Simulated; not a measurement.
# Li24Zn8, r2SCAN: a self-consistent calculation at fixed positions

Program: an electronic-structure code (development build), plane waves with its own PAW datasets. The cell is a crystal's, with a point defect. It was generated, and needn't be a real material.

## Input

Lengths are in Å, energies in eV and positions fractional. Keys for the starting density, mixing and convergence are left out.

```yaml
crystal:
  lattice:
    - [3.682812, -3.67533, -3.67514]
    - [7.373195, 3.683623, -0.000722]
    - [-0.000105, -3.684857, 7.359702]
  atoms:
    - { symbol: Li, position: [0.883602, 0.574496, 0.190331] }
    - { symbol: Li, position: [0.870787, 0.051779, 0.707054] }
    - { symbol: Li, position: [0.620996, 0.165871, 0.083967] }
    - { symbol: Li, position: [0.370161, 0.325376, 0.410756] }
    - { symbol: Li, position: [0.63429, 0.70955, 0.56351] }
    - { symbol: Li, position: [0.359217, 0.826224, 0.946389] }
    - { symbol: Li, position: [0.151037, 0.935595, 0.318596] }
    - { symbol: Li, position: [0.10917, 0.440277, 0.802425] }
    - { symbol: Li, position: [0.049244, 0.231981, 0.26912] }
    - { symbol: Li, position: [0.498413, 0.50017, 0.019486] }
    - { symbol: Li, position: [0.016163, 0.721242, 0.767472] }
    - { symbol: Li, position: [0.729357, 0.894377, 0.133492] }
    - { symbol: Li, position: [0.460086, 0.037484, 0.513351] }
    - { symbol: Li, position: [0.76488, 0.392914, 0.648647] }
    - { symbol: Li, position: [0.245987, 0.614562, 0.381811] }
    - { symbol: Li, position: [0.257738, 0.13302, 0.897444] }
    - { symbol: Li, position: [0.847648, 0.799279, 0.416747] }
    - { symbol: Li, position: [0.385786, 0.051688, 0.198236] }
    - { symbol: Li, position: [0.857566, 0.343084, 0.968569] }
    - { symbol: Li, position: [0.598568, 0.396481, 0.2546] }
    - { symbol: Li, position: [0.403511, 0.545208, 0.699932] }
    - { symbol: Li, position: [0.124985, 0.685157, 0.065702] }
    - { symbol: Zn, position: [0.619202, 0.957496, 0.821648] }
    - { symbol: Li, position: [0.117719, 0.194122, 0.584163] }
    - { symbol: Li, position: [0.994112, 0.992737, 0.010684] }
    - { symbol: Zn, position: [0.997233, 0.498355, 0.497172] }
    - { symbol: Zn, position: [0.521587, 0.744377, 0.259467] }
    - { symbol: Zn, position: [0.760957, 0.150818, 0.401675] }
    - { symbol: Zn, position: [0.494907, 0.285615, 0.755621] }
    - { symbol: Zn, position: [0.267066, 0.376037, 0.153567] }
    - { symbol: Zn, position: [0.77295, 0.642604, 0.870544] }
    - { symbol: Zn, position: [0.272581, 0.856867, 0.631477] }
kpoints:
  mp_grid: { grid: [3, 3, 3], shift: [0.5, 0.5, 0.5] }
magnetization:
  spin_polarized: false
scf:
  occupations: { method: fermi_dirac, width: 0.0205 }
  lower_state_search: "off"
hamiltonian:
  pseudopotentials: { kind: paw }
  xc: r2scan
basis:
  ecutwfc: 500
```

## Result

- Free energy: -31523.7754 eV per cell, -985.1180 eV per atom (its zero depends on the PAW datasets)
- Energy extrapolated to zero smearing: -31523.7661 eV per cell
- Valence electrons: 168
- k-points at the start of the run: 14
- Spin: not polarised

Electrons near each atom are the smooth valence density's integral over a sphere (radii in Å: Li 1.40, Zn 1.40). The spheres may overlap, only waves up to 11 Å⁻¹ are summed, and the values aren't ionic charges.

| Atom | Electrons |
|---|---|
| Li 1 | 3.03 |
| Li 2 | 2.88 |
| Li 3 | 3.09 |
| Li 4 | 3.24 |
| Li 5 | 3.05 |
| Li 6 | 2.94 |
| Li 7 | 2.92 |
| Li 8 | 3.06 |
| Li 9 | 3.02 |
| Li 10 | 3.03 |
| Li 11 | 3.09 |
| Li 12 | 3.02 |
| Li 13 | 2.98 |
| Li 14 | 3.07 |
| Li 15 | 3.04 |
| Li 16 | 2.90 |
| Li 17 | 3.01 |
| Li 18 | 3.02 |
| Li 19 | 2.90 |
| Li 20 | 3.26 |
| Li 21 | 3.10 |
| Li 22 | 2.98 |
| Zn 23 | 11.43 |
| Li 24 | 2.98 |
| Li 25 | 2.87 |
| Zn 26 | 11.30 |
| Zn 27 | 11.36 |
| Zn 28 | 11.29 |
| Zn 29 | 11.34 |
| Zn 30 | 11.49 |
| Zn 31 | 11.40 |
| Zn 32 | 11.30 |

Long-wave Fourier components of the smooth valence density, as its integral over the cell times exp(-iG·r), in electrons:

| h k l | d, Å | Re | Im |
|---|---|---|---|
| 0 1 0 | 7.878 | -4.74 | 2.13 |
| 0 0 1 | 7.871 | -5.74 | 6.38 |
| 0 1 -1 | 6.015 | 2.55 | -3.71 |
| 1 0 0 | 6.005 | -15.9 | 5.67 |
| 1 1 0 | 5.379 | -16.8 | 5.48 |
| 1 0 -1 | 5.370 | -3.77 | 6.76 |
| 0 1 1 | 5.209 | -6.87 | 9.82 |
| 1 1 -1 | 5.206 | -7.43 | 9.64 |
| 1 0 1 | 4.341 | -16.3 | -0.56 |
| 1 -1 0 | 4.339 | -10.3 | 5.46 |
| 0 2 0 | 3.939 | -5.43 | 7.43 |
| 1 1 1 | 3.937 | -12.6 | 0.90 |
| 0 0 2 | 3.936 | -16.5 | 6.68 |
| 1 -1 -1 | 3.932 | -0.96 | 4.60 |

This state isn't known to be the ground state.
